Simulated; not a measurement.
# F4YClSb2Te, r2SCAN: a self-consistent calculation at fixed positions

Program: an electronic-structure code (development build), plane waves with its own PAW datasets. The cell is a crystal's, with a point defect. It was generated, and needn't be a real material.

## Input

Lengths are in Å, energies in eV and positions fractional. Keys for the starting density, mixing and convergence are left out.

```yaml
crystal:
  lattice:
    - [4.076701, 0.029628, -0.001722]
    - [0.029628, 4.119613, 0.044919]
    - [-0.003975, 0.103682, 9.386597]
  atoms:
    - { symbol: F, position: [0.47462, 0.991132, 0.846973] }
    - { symbol: F, position: [0.993324, 0.550441, 0.840637] }
    - { symbol: F, position: [0.493153, 0.97861, 0.119598] }
    - { symbol: F, position: [0.970055, 0.494549, 0.166512] }
    - { symbol: "Y", position: [0.084253, 0.006029, 0.967313] }
    - { symbol: Cl, position: [0.067514, 0.005719, 0.504837] }
    - { symbol: Sb, position: [0.518987, 0.548053, 0.719955] }
    - { symbol: Sb, position: [0.458247, 0.503536, 0.280606] }
    - { symbol: Te, position: [0.560395, 0.758731, 0.495063] }
kpoints:
  mp_grid: { grid: [5, 5, 2], shift: [0.0, 0.0, 0.5] }
magnetization:
  spin_polarized: false
scf:
  occupations: { method: fermi_dirac }
  lower_state_search: "off"
hamiltonian:
  pseudopotentials: { kind: paw }
  xc: r2scan
total_charge: 1
basis:
  ecutwfc: 500
```

## Result

- Free energy: -28181.6824 eV per cell, -3131.2980 eV per atom (its zero depends on the PAW datasets)
- Energy extrapolated to zero smearing: -28181.6136 eV per cell
- Valence electrons: 91
- k-points at the start of the run: 25
- Spin: not polarised

Electrons near each atom are the smooth valence density's integral over a sphere (radii in Å: F 0.96, Y 1.40, Cl 1.28, Sb 1.40, Te 1.40). The spheres may overlap, only waves up to 11 Å⁻¹ are summed, and the values aren't ionic charges.

| Atom | Electrons |
|---|---|
| F 1 | 6.83 |
| F 2 | 6.76 |
| F 3 | 6.72 |
| F 4 | 6.69 |
| Y 5 | 8.84 |
| Cl 6 | 6.52 |
| Sb 7 | 13.37 |
| Sb 8 | 13.13 |
| Te 9 | 14.87 |

Long-wave Fourier components of the smooth valence density, as its integral over the cell times exp(-iG·r), in electrons:

| h k l | d, Å | Re | Im |
|---|---|---|---|
| 0 0 1 | 9.385 | -1.19 | 2.48 |
| 0 0 2 | 4.692 | -4.62 | 3.27 |
| 0 1 0 | 4.119 | -8.88 | 17.5 |
| 1 0 0 | 4.076 | -21.9 | -2.49 |
| 0 1 1 | 3.802 | 2.98 | -7.09 |
| 0 1 -1 | 3.741 | 10.7 | -12.9 |
| 1 0 -1 | 3.740 | 15.4 | -5.61 |
| 1 0 1 | 3.737 | 12.2 | -4.72 |
| 0 1 2 | 3.130 | 28.3 | 7.52 |
| 0 0 3 | 3.128 | -18.9 | 0.38 |
| 1 0 -2 | 3.079 | 8.16 | -1.36 |
| 1 0 2 | 3.076 | 14.9 | 2.24 |
| 0 1 -2 | 3.062 | 29.5 | 4.46 |
| 1 1 0 | 2.918 | -1.26 | -15.9 |

This state isn't known to be the ground state.
